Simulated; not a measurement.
# Sb4Pd2Nd2, a composed functional +U: a self-consistent calculation at fixed positions

Program: an electronic-structure code (development build), plane waves with its own PAW datasets. The cell is strained, with displaced atoms. It was generated, and needn't be a real material.

## Input

Lengths are in Å, energies in eV and positions fractional. Keys for the starting density, mixing and convergence are left out.

```yaml
crystal:
  lattice:
    - [4.533685, 0.097812, -0.054382]
    - [0.097812, 4.564064, -0.01506]
    - [-0.118848, -0.032913, 10.018227]
  atoms:
    - { symbol: Sb, position: [0.751832, 0.27534, 0.47259] }
    - { symbol: Sb, position: [0.239123, 0.79165, 0.496349] }
    - { symbol: Pd, position: [0.755437, 0.314602, 0.984417] }
    - { symbol: Pd, position: [0.25339, 0.754195, 0.006798] }
    - { symbol: Nd, position: [0.267927, 0.213557, 0.254753] }
    - { symbol: Nd, position: [0.762413, 0.790851, 0.746372] }
    - { symbol: Sb, position: [0.233299, 0.202726, 0.653623] }
    - { symbol: Sb, position: [0.826145, 0.79701, 0.328855] }
kpoints:
  mp_grid: { grid: [4, 4, 2], shift: [0.0, 0.5, 0.0] }
magnetization:
  spin_polarized: false
scf:
  occupations: { method: fermi_dirac, width: 0.0723 }
hamiltonian:
  pseudopotentials: { kind: paw }
  xc: { exchange: rpw86, correlation: lyp }
  hubbard:
    projectors: all-electron-ortho-atomic
    sites:
      - { species: Nd, l: f, u_eff: 3.21 }
      - { species: Pd, l: d, u_eff: 1.17 }
basis:
  ecutwfc: 420
```

## Result

- Free energy: -54910.1593 eV per cell, -6863.7699 eV per atom (its zero depends on the PAW datasets)
- Energy extrapolated to zero smearing: -54910.0872 eV per cell
- Valence electrons: 124
- k-points at the start of the run: 16
- Spin: not polarised

Electrons near each atom are the smooth valence density's integral over a sphere (radii in Å: Sb 1.40, Pd 1.40, Nd 1.40). The spheres may overlap, only waves up to 11 Å⁻¹ are summed, and the values aren't ionic charges.

| Atom | Electrons |
|---|---|
| Sb 1 | 13.46 |
| Sb 2 | 13.64 |
| Pd 3 | 17.05 |
| Pd 4 | 17.05 |
| Nd 5 | 11.66 |
| Nd 6 | 11.57 |
| Sb 7 | 13.47 |
| Sb 8 | 13.55 |

Eigenvalues of the Hubbard occupation matrices (for one spin):

- Pd 3 4d: 0.93 0.94 0.96 0.96 0.98
- Pd 4 4d: 0.93 0.94 0.96 0.96 0.98
- Nd 5 4f: 0.00 0.01 0.01 0.01 0.01 0.75 0.96
- Nd 6 4f: 0.00 0.00 0.01 0.01 0.01 0.78 0.96

Long-wave Fourier components of the smooth valence density, as its integral over the cell times exp(-iG·r), in electrons:

| h k l | d, Å | Re | Im |
|---|---|---|---|
| 0 0 1 | 10.016 | -8.98 | -2.61 |
| 0 0 2 | 5.008 | 22.5 | 5.28 |
| 0 1 0 | 4.561 | 7.23 | 0.84 |
| 1 0 0 | 4.530 | 7.36 | -1.25 |
| 1 0 -1 | 4.164 | -3.12 | 3.55 |
| 0 1 -1 | 4.160 | -10.7 | 2.64 |
| 0 1 1 | 4.142 | -9.05 | 2.08 |
| 1 0 1 | 4.091 | -4.25 | -0.04 |
| 1 0 -2 | 3.400 | 20.2 | -4.97 |
| 0 1 -2 | 3.382 | -0.44 | 1.47 |
| 0 1 2 | 3.362 | -19.2 | -1.89 |
| 0 0 3 | 3.339 | 27.0 | -0.26 |
| 1 0 2 | 3.321 | -23.3 | 0.73 |
| 1 1 0 | 3.285 | 12.8 | -4.90 |

This state isn't known to be the ground state.
